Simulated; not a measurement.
# Tl8Rb2Au2, r2SCAN: a self-consistent calculation at fixed positions

Program: an electronic-structure code (development build), plane waves with its own PAW datasets. The cell is a known structure type with other elements put in, at an estimated volume, with no exact symmetry. It was generated, and needn't be a real material.

## Input

Lengths are in Å, energies in eV and positions fractional. Keys for the starting density, mixing and convergence are left out.

```yaml
crystal:
  lattice:
    - [-0.1157306, 6.17748114, 0.06137901]
    - [1.45251278, -3.0515927, 6.33638691]
    - [9.99451045, -0.19138123, 0.02659018]
  atoms:
    - { symbol: Tl, position: [0.326174, 0.043109, 0.141136] }
    - { symbol: Tl, position: [0.780819, 0.965802, 0.354483] }
    - { symbol: Tl, position: [0.710826, 0.964687, 0.855846] }
    - { symbol: Tl, position: [0.204187, 0.032761, 0.646797] }
    - { symbol: Rb, position: [0.71853, 0.499634, 0.74522] }
    - { symbol: Rb, position: [0.276108, 0.511983, 0.244402] }
    - { symbol: Tl, position: [0.165709, 0.366129, 0.941352] }
    - { symbol: Tl, position: [0.289927, 0.615564, 0.570561] }
    - { symbol: Tl, position: [0.826546, 0.630324, 0.069488] }
    - { symbol: Tl, position: [0.691546, 0.373503, 0.43418] }
    - { symbol: Au, position: [0.996326, 0.010831, 0.998074] }
    - { symbol: Au, position: [0.517734, 0.016348, 0.503462] }
kpoints:
  mp_grid: { grid: [3, 3, 2], shift: [0.0, 0.0, 0.5] }
magnetization:
  spin_polarized: false
scf:
  occupations: { method: methfessel_paxton, width: 0.1906 }
  lower_state_search: "off"
hamiltonian:
  pseudopotentials: { kind: paw }
  xc: r2scan
basis:
  ecutwfc: 500
```

## Result

- Free energy: -124542.5992 eV per cell, -10378.5499 eV per atom (its zero depends on the PAW datasets)
- Energy extrapolated to zero smearing: -124542.6000 eV per cell
- Valence electrons: 160
- k-points at the start of the run: 9
- Spin: not polarised

Electrons near each atom are the smooth valence density's integral over a sphere (radii in Å: Tl 1.40, Rb 1.40, Au 1.40). The spheres may overlap, only waves up to 11 Å⁻¹ are summed, and the values aren't ionic charges.

| Atom | Electrons |
|---|---|
| Tl 1 | 11.41 |
| Tl 2 | 11.37 |
| Tl 3 | 11.67 |
| Tl 4 | 11.33 |
| Rb 5 | 7.49 |
| Rb 6 | 7.50 |
| Tl 7 | 11.59 |
| Tl 8 | 11.34 |
| Tl 9 | 11.43 |
| Tl 10 | 11.55 |
| Au 11 | 18.84 |
| Au 12 | 18.44 |

Long-wave Fourier components of the smooth valence density, as its integral over the cell times exp(-iG·r), in electrons:

| h k l | d, Å | Re | Im |
|---|---|---|---|
| 0 0 1 | 9.751 | 0.71 | 0.38 |
| 0 1 0 | 6.362 | 31.3 | -3.48 |
| 0 1 1 | 5.952 | 1.19 | 1.32 |
| 1 0 0 | 5.598 | -0.97 | 3.15 |
| 1 -1 0 | 5.511 | 6.09 | 2.22 |
| 1 -1 -1 | 5.091 | 42.5 | 0.09 |
| 1 0 1 | 4.982 | 41.9 | 0.84 |
| 0 0 2 | 4.876 | 35.9 | -2.52 |
| 0 1 -1 | 4.867 | 0.84 | -0.51 |
| 1 0 -1 | 4.738 | 34.6 | -3.67 |
| 1 -1 1 | 4.550 | 33.5 | 3.87 |
| 0 1 2 | 4.353 | 26.2 | -2.51 |
| 1 -1 -2 | 3.915 | 27.6 | -0.42 |
| 1 0 2 | 3.787 | -28.3 | 2.48 |

This state isn't known to be the ground state.
